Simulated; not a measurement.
# Mo4Be8, r2SCAN: a self-consistent calculation at fixed positions

Program: an electronic-structure code (development build), plane waves with its own PAW datasets. The cell is a known structure type with other elements put in, then strained and with its atoms displaced. It was generated, and needn't be a real material.

## Input

Lengths are in Å, energies in eV and positions fractional. Keys for the starting density, mixing and convergence are left out.

```yaml
crystal:
  lattice:
    - [4.175874, 0.085662, -0.077296]
    - [-2.013752, 3.678161, -0.025525]
    - [-0.128456, -0.123146, 7.049951]
  atoms:
    - { symbol: Mo, position: [0.335103, 0.686874, 0.574474] }
    - { symbol: Mo, position: [0.692051, 0.330034, 0.069006] }
    - { symbol: Mo, position: [0.354413, 0.668239, 0.925955] }
    - { symbol: Mo, position: [0.633503, 0.327094, 0.436563] }
    - { symbol: Be, position: [0.960473, 0.961267, 0.498167] }
    - { symbol: Be, position: [0.012316, 0.036187, 0.983768] }
    - { symbol: Be, position: [0.143258, 0.331424, 0.225927] }
    - { symbol: Be, position: [0.792315, 0.164591, 0.751983] }
    - { symbol: Be, position: [0.637979, 0.83259, 0.246874] }
    - { symbol: Be, position: [0.845376, 0.691815, 0.743642] }
    - { symbol: Be, position: [0.179885, 0.866987, 0.256185] }
    - { symbol: Be, position: [0.359039, 0.193658, 0.74986] }
kpoints:
  mp_grid: { grid: [5, 5, 3], shift: [0.0, 0.0, 0.5] }
magnetization:
  spin_polarized: false
scf:
  occupations: { method: fermi_dirac, width: 0.0728 }
  lower_state_search: "off"
hamiltonian:
  pseudopotentials: { kind: paw }
  xc: r2scan
basis:
  ecutwfc: 500
```

## Result

- Free energy: -20617.6991 eV per cell, -1718.1416 eV per atom (its zero depends on the PAW datasets)
- Energy extrapolated to zero smearing: -20617.6757 eV per cell
- Valence electrons: 72
- k-points at the start of the run: 38
- Spin: not polarised

Electrons near each atom are the smooth valence density's integral over a sphere (radii in Å: Mo 1.40, Be 1.31). The spheres may overlap, only waves up to 11 Å⁻¹ are summed, and the values aren't ionic charges.

| Atom | Electrons |
|---|---|
| Mo 1 | 13.31 |
| Mo 2 | 13.27 |
| Mo 3 | 13.28 |
| Mo 4 | 13.22 |
| Be 5 | 2.82 |
| Be 6 | 2.89 |
| Be 7 | 2.92 |
| Be 8 | 2.99 |
| Be 9 | 2.83 |
| Be 10 | 2.94 |
| Be 11 | 2.80 |
| Be 12 | 2.97 |

Long-wave Fourier components of the smooth valence density, as its integral over the cell times exp(-iG·r), in electrons:

| h k l | d, Å | Re | Im |
|---|---|---|---|
| 0 0 1 | 7.043 | 0.00 | 1.32 |
| 0 1 0 | 3.717 | -14.0 | 0.17 |
| 1 0 0 | 3.701 | -17.6 | 0.54 |
| 1 -1 0 | 3.578 | -15.6 | 0.35 |
| 0 0 2 | 3.522 | 19.2 | -0.56 |
| 1 0 -1 | 3.343 | -8.79 | 2.50 |
| 0 1 -1 | 3.334 | 10.7 | -0.64 |
| 0 1 1 | 3.243 | -12.4 | -0.96 |
| 1 0 1 | 3.213 | 12.1 | 0.62 |
| 1 -1 -1 | 3.209 | 9.94 | 2.87 |
| 1 -1 1 | 3.172 | -11.2 | 2.45 |
| 1 0 -2 | 2.615 | -9.12 | 2.82 |
| 0 1 -2 | 2.600 | -7.26 | -0.61 |
| 1 -1 -2 | 2.528 | -7.43 | -3.32 |

This state isn't known to be the ground state.
